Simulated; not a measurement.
# PLiS4Zn, a composed functional: a self-consistent calculation at fixed positions

Program: an electronic-structure code (development build), plane waves with its own PAW datasets. The cell matches entry 1531663 of the Crystallography Open Database, at 1.047 times its volume per atom.

## Input

Lengths are in Å, energies in eV and positions fractional. Keys for the starting density, mixing and convergence are left out.

```yaml
crystal:
  lattice:
    - [0.0, 5.826428, 0.0]
    - [5.826428, 0.0, 0.0]
    - [2.913214, 2.913214, -4.525686]
  atoms:
    - { symbol: P, position: [0.75, 0.25, 0.5] }
    - { symbol: Li, position: [0.5, 0.5, 0.0] }
    - { symbol: S, position: [0.412, 0.9223, 0.7304] }
    - { symbol: S, position: [0.0777, 0.1424, 0.2696] }
    - { symbol: S, position: [0.8576, 0.3473, 0.7304] }
    - { symbol: S, position: [0.6527, 0.588, 0.2696] }
    - { symbol: Zn, position: [0.0, 0.0, 0.0] }
kpoints:
  mp_grid: { grid: [4, 4, 4], shift: [0.0, 0.0, 0.0] }
magnetization:
  spin_polarized: false
scf:
  occupations: { method: gaussian, width: 0.0968 }
  lower_state_search: "off"
hamiltonian:
  pseudopotentials: { kind: paw }
  xc: { exchange: r2scan, correlation: pbe }
basis:
  ecutwfc: 500
```

## Result

- Free energy: -7918.6547 eV per cell, -1131.2364 eV per atom (its zero depends on the PAW datasets)
- Energy extrapolated to zero smearing: -7918.6547 eV per cell
- Valence electrons: 44
- k-points at the start of the run: 14
- Spin: not polarised

Electrons near each atom are the smooth valence density's integral over a sphere (radii in Å: P 1.39, Li 1.40, S 1.32, Zn 1.40). The spheres may overlap, only waves up to 11 Å⁻¹ are summed, and the values aren't ionic charges.

| Atom | Electrons |
|---|---|
| P 1 | 5.39 |
| Li 2 | 2.80 |
| S 3 | 5.48 |
| S 4 | 5.48 |
| S 5 | 5.48 |
| S 6 | 5.48 |
| Zn 7 | 11.28 |

Long-wave Fourier components of the smooth valence density, as its integral over the cell times exp(-iG·r), in electrons:

| h k l | d, Å | Re | Im |
|---|---|---|---|
| 0 1 0 | 4.899 | 8.22 | -5.82 |
| 0 1 1 | 4.899 | 8.22 | 5.82 |
| 1 0 0 | 4.899 | 8.22 | 5.82 |
| 1 0 1 | 4.899 | 8.22 | -5.82 |
| 0 0 1 | 4.526 | 7.06 | 0.00 |
| 1 1 1 | 4.120 | 8.52 | 0.00 |
| 1 -1 0 | 4.120 | 8.52 | 0.00 |
| 1 1 0 | 3.047 | 12.0 | -10.3 |
| 1 1 2 | 3.047 | 12.0 | 10.3 |
| 1 -1 1 | 3.047 | 12.0 | -10.3 |
| 1 -1 -1 | 3.047 | 12.0 | 10.3 |
| 0 2 1 | 2.913 | 2.47 | 0.00 |
| 2 0 1 | 2.913 | 2.47 | 0.00 |
| 0 1 2 | 2.679 | 5.90 | -0.03 |

This state isn't known to be the ground state.
